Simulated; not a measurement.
# Sr2H2Tl2, HSE06: a self-consistent calculation at fixed positions

Program: an electronic-structure code (development build), plane waves with its own PAW datasets. The cell is a known structure type with other elements put in, at an estimated volume. It was generated, and needn't be a real material.

## Input

Lengths are in Å, energies in eV and positions fractional. Keys for the starting density, mixing and convergence are left out.

```yaml
crystal:
  lattice:
    - [4.15854, 0.0, 0.0]
    - [0.0, 4.15854, 0.0]
    - [0.0, 0.0, 8.039273]
  atoms:
    - { symbol: Sr, position: [0.0, 0.5, 0.2] }
    - { symbol: Sr, position: [0.5, 0.0, 0.8] }
    - { symbol: H, position: [0.0, 0.0, 0.0] }
    - { symbol: H, position: [0.5, 0.5, 0.0] }
    - { symbol: Tl, position: [0.0, 0.5, 0.7] }
    - { symbol: Tl, position: [0.5, 0.0, 0.3] }
kpoints:
  mp_grid: { grid: [3, 3, 1], shift: [0, 0, 0] }
magnetization:
  spin_polarized: false
scf:
  occupations: { method: cold, width: 0.011 }
hamiltonian:
  pseudopotentials: { kind: paw }
  xc: hse06
basis:
  ecutwfc: 420
```

## Result

The hybrid ran on the mesh above. Its free energy and density were then corrected to a 4×4×3 mesh, by adding the change that a PBE run showed between the two meshes.

- Free energy: -30020.4717 eV per cell, -5003.4120 eV per atom (its zero depends on the PAW datasets)
- Valence electrons: 48
- k-points at the start of the run: 3
- Spin: not polarised

Electrons near each atom are the smooth valence density's integral over a sphere (radii in Å: Sr 1.40, H 0.66, Tl 1.40). The spheres may overlap, only waves up to 11 Å⁻¹ are summed, and the values aren't ionic charges.

| Atom | Electrons |
|---|---|
| Sr 1 | 8.11 |
| Sr 2 | 8.11 |
| H 3 | 0.61 |
| H 4 | 0.61 |
| Tl 5 | 11.34 |
| Tl 6 | 11.34 |

Long-wave Fourier components of the smooth valence density, as its integral over the cell times exp(-iG·r), in electrons:

| h k l | d, Å | Re | Im |
|---|---|---|---|
| 0 0 1 | 8.039 | 0.08 | 0.00 |
| 0 0 2 | 4.020 | -22.5 | 0.00 |
| 0 1 1 | 3.694 | 0.00 | -5.05 |
| 0 1 -1 | 3.694 | 0.00 | 5.05 |
| 1 0 1 | 3.694 | 0.00 | 5.05 |
| 1 0 -1 | 3.694 | 0.00 | -5.05 |
| 1 1 0 | 2.941 | -20.7 | 0.00 |
| 1 -1 0 | 2.941 | -20.7 | 0.00 |
| 0 1 2 | 2.890 | 0.00 | 12.9 |
| 0 1 -2 | 2.890 | 0.00 | -12.9 |
| 1 0 2 | 2.890 | 0.00 | -12.9 |
| 1 0 -2 | 2.890 | 0.00 | 12.9 |
| 1 1 1 | 2.762 | 2.60 | 0.00 |
| 1 1 -1 | 2.762 | 2.60 | 0.00 |

This state isn't known to be the ground state.
